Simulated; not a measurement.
# TiRb2Cl6, PBE: a self-consistent calculation at fixed positions

Program: an electronic-structure code (development build), plane waves with its own PAW datasets. The cell matches entry 1010193 of the Crystallography Open Database, at 0.999 times its volume per atom.

## Input

Lengths are in Å, energies in eV and positions fractional. Keys for the starting density, mixing and convergence are left out.

```yaml
crystal:
  lattice:
    - [0.0, 4.959005, 4.959005]
    - [4.959005, 0.0, 4.959005]
    - [4.959005, 4.959005, 0.0]
  atoms:
    - { symbol: Ti, position: [0.0, 0.0, 0.0] }
    - { symbol: Rb, position: [0.25, 0.25, 0.25] }
    - { symbol: Rb, position: [0.75, 0.75, 0.75] }
    - { symbol: Cl, position: [0.765, 0.235, 0.235] }
    - { symbol: Cl, position: [0.235, 0.765, 0.235] }
    - { symbol: Cl, position: [0.235, 0.765, 0.765] }
    - { symbol: Cl, position: [0.765, 0.235, 0.765] }
    - { symbol: Cl, position: [0.235, 0.235, 0.765] }
    - { symbol: Cl, position: [0.765, 0.765, 0.235] }
kpoints:
  mp_grid: { grid: [3, 3, 3], shift: [0.0, 0.0, 0.0] }
magnetization:
  spin_polarized: false
scf:
  occupations: { method: fermi_dirac }
  lower_state_search: "off"
hamiltonian:
  pseudopotentials: { kind: paw }
  xc: pbe
total_charge: -2
basis:
  ecutwfc: 420
```

## Result

- Free energy: -15515.5129 eV per cell, -1723.9459 eV per atom (its zero depends on the PAW datasets)
- Energy extrapolated to zero smearing: -15515.3667 eV per cell
- Valence electrons: 74
- k-points at the start of the run: 4
- Spin: not polarised

Electrons near each atom are the smooth valence density's integral over a sphere (radii in Å: Ti 1.40, Rb 1.40, Cl 1.28). The spheres may overlap, only waves up to 11 Å⁻¹ are summed, and the values aren't ionic charges.

| Atom | Electrons |
|---|---|
| Ti 1 | 11.55 |
| Rb 2 | 7.48 |
| Rb 3 | 7.48 |
| Cl 4 | 6.34 |
| Cl 5 | 6.34 |
| Cl 6 | 6.34 |
| Cl 7 | 6.34 |
| Cl 8 | 6.34 |
| Cl 9 | 6.34 |

Long-wave Fourier components of the smooth valence density, as its integral over the cell times exp(-iG·r), in electrons:

| h k l | d, Å | Re | Im |
|---|---|---|---|
| 0 0 1 | 5.726 | 13.5 | 0.00 |
| 0 1 0 | 5.726 | 13.5 | 0.00 |
| 1 0 0 | 5.726 | 13.5 | 0.00 |
| 1 1 1 | 5.726 | 13.5 | 0.00 |
| 0 1 1 | 4.959 | 8.27 | 0.00 |
| 1 0 1 | 4.959 | 8.27 | 0.00 |
| 1 1 0 | 4.959 | 8.27 | 0.00 |
| 1 2 1 | 3.506 | 9.78 | 0.00 |
| 2 1 1 | 3.506 | 9.78 | 0.00 |
| 0 1 -1 | 3.506 | 9.78 | 0.00 |
| 1 0 -1 | 3.506 | 9.78 | 0.00 |
| 1 1 2 | 3.506 | 9.78 | 0.00 |
| 1 -1 0 | 3.506 | 9.78 | 0.00 |
| 1 2 2 | 2.990 | 6.73 | 0.00 |

This state isn't known to be the ground state.
